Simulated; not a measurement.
# Yb2P2, PBE: a self-consistent calculation at fixed positions

Program: an electronic-structure code (development build), plane waves with its own PAW datasets. The cell is strained, with displaced atoms. It was generated, and needn't be a real material.

## Input

Lengths are in Å, energies in eV and positions fractional. Keys for the starting density, mixing and convergence are left out.

```yaml
crystal:
  lattice:
    - [-2.704777, -0.097983, 2.882092]
    - [2.704505, -0.10807, 2.881819]
    - [-0.010087, 5.818613, -0.206054]
  atoms:
    - { symbol: Yb, position: [0.050578, 0.941991, 0.450163] }
    - { symbol: Yb, position: [0.543277, 0.453604, 0.979724] }
    - { symbol: P, position: [0.051568, 0.010465, 0.003082] }
    - { symbol: P, position: [0.503675, 0.471769, 0.502114] }
kpoints:
  mp_grid: { grid: [5, 5, 3], shift: [0.0, 0.5, 0.5] }
magnetization:
  spin_polarized: false
scf:
  occupations: { method: fermi_dirac }
  lower_state_search: "off"
hamiltonian:
  pseudopotentials: { kind: paw }
  xc: pbe
basis:
  ecutwfc: 420
```

## Result

- Free energy: -29105.6087 eV per cell, -7276.4022 eV per atom (its zero depends on the PAW datasets)
- Energy extrapolated to zero smearing: -29105.4645 eV per cell
- Valence electrons: 58
- k-points at the start of the run: 38
- Spin: not polarised

Electrons near each atom are the smooth valence density's integral over a sphere (radii in Å: Yb 1.40, P 1.39). The spheres may overlap, only waves up to 11 Å⁻¹ are summed, and the values aren't ionic charges.

| Atom | Electrons |
|---|---|
| Yb 1 | 22.09 |
| Yb 2 | 22.06 |
| P 3 | 4.61 |
| P 4 | 4.57 |

Long-wave Fourier components of the smooth valence density, as its integral over the cell times exp(-iG·r), in electrons:

| h k l | d, Å | Re | Im |
|---|---|---|---|
| 0 0 1 | 5.808 | 0.86 | -3.87 |
| 1 0 0 | 3.941 | -0.40 | -1.71 |
| 0 1 0 | 3.940 | -0.39 | 0.58 |
| 0 1 -1 | 3.341 | -30.0 | -3.42 |
| 1 0 -1 | 3.333 | -25.6 | 16.3 |
| 1 0 1 | 3.194 | -29.7 | 1.74 |
| 0 1 1 | 3.186 | -24.6 | -17.4 |
| 0 0 2 | 2.904 | 32.0 | 13.3 |
| 1 1 0 | 2.877 | 35.1 | 0.67 |
| 1 -1 0 | 2.705 | 27.5 | -18.4 |
| 1 1 -1 | 2.654 | 0.38 | 1.69 |
| 1 1 1 | 2.508 | 0.70 | -3.63 |
| 1 -1 1 | 2.455 | -0.38 | -0.99 |
| 1 -1 -1 | 2.448 | 3.23 | 2.83 |

This state isn't known to be the ground state.
